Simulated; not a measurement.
# Br6TeRb2, r2SCAN with spin-orbit coupling: a self-consistent calculation at fixed positions

Program: an electronic-structure code (development build), plane waves with its own PAW datasets. The cell is a known structure type with other elements put in, at an estimated volume. It was generated, and needn't be a real material.

## Input

Lengths are in Å, energies in eV and positions fractional. Keys for the starting density, mixing and convergence are left out.

```yaml
crystal:
  lattice:
    - [0.0, 5.373367, 5.373367]
    - [5.373367, 0.0, 5.373367]
    - [5.373367, 5.373367, 0.0]
  atoms:
    - { symbol: Br, position: [0.7514, 0.2486, 0.2486] }
    - { symbol: Br, position: [0.2486, 0.7514, 0.2486] }
    - { symbol: Br, position: [0.2486, 0.7514, 0.7514] }
    - { symbol: Br, position: [0.7514, 0.2486, 0.7514] }
    - { symbol: Br, position: [0.2486, 0.2486, 0.7514] }
    - { symbol: Br, position: [0.7514, 0.7514, 0.2486] }
    - { symbol: Te, position: [0.0, 0.0, 0.0] }
    - { symbol: Rb, position: [0.25, 0.25, 0.25] }
    - { symbol: Rb, position: [0.75, 0.75, 0.75] }
kpoints:
  mp_grid: { grid: [3, 3, 3], shift: [0.0, 0.0, 0.0] }
magnetization:
  noncollinear: true
  spin_orbit: true
scf:
  occupations: { method: fermi_dirac }
hamiltonian:
  pseudopotentials: { kind: paw_fr }
  xc: r2scan
total_charge: -1
basis:
  ecutwfc: 500
```

## Result

- Free energy: -30273.0070 eV per cell, -3363.6674 eV per atom (its zero depends on the PAW datasets)
- Energy extrapolated to zero smearing: -30272.9600 eV per cell
- Valence electrons: 77
- k-points at the start of the run: 4
- Spin: spinor wavefunctions, with every site's spin moment under 0.01 μB

Electrons near each atom are the smooth valence density's integral over a sphere (radii in Å: Br 1.40, Te 1.40, Rb 1.40). The spheres may overlap, only waves up to 11 Å⁻¹ are summed, and the values aren't ionic charges.

| Atom | Electrons |
|---|---|
| Br 1 | 6.14 |
| Br 2 | 6.14 |
| Br 3 | 6.14 |
| Br 4 | 6.14 |
| Br 5 | 6.14 |
| Br 6 | 6.14 |
| Te 7 | 14.07 |
| Rb 8 | 7.44 |
| Rb 9 | 7.44 |

Long-wave Fourier components of the smooth valence density, as its integral over the cell times exp(-iG·r), in electrons:

| h k l | d, Å | Re | Im |
|---|---|---|---|
| 0 0 1 | 6.205 | 13.9 | 0.00 |
| 0 1 0 | 6.205 | 13.9 | 0.00 |
| 1 0 0 | 6.205 | 13.9 | 0.00 |
| 1 1 1 | 6.205 | 13.9 | 0.00 |
| 0 1 1 | 5.373 | 10.5 | 0.00 |
| 1 0 1 | 5.373 | 10.5 | 0.00 |
| 1 1 0 | 5.373 | 10.5 | 0.00 |
| 1 2 1 | 3.800 | 13.4 | 0.00 |
| 2 1 1 | 3.800 | 13.4 | 0.00 |
| 0 1 -1 | 3.800 | 13.4 | 0.00 |
| 1 0 -1 | 3.800 | 13.4 | 0.00 |
| 1 1 2 | 3.800 | 13.4 | 0.00 |
| 1 -1 0 | 3.800 | 13.4 | 0.00 |
| 1 2 2 | 3.240 | 9.81 | 0.00 |

This state isn't known to be the ground state.
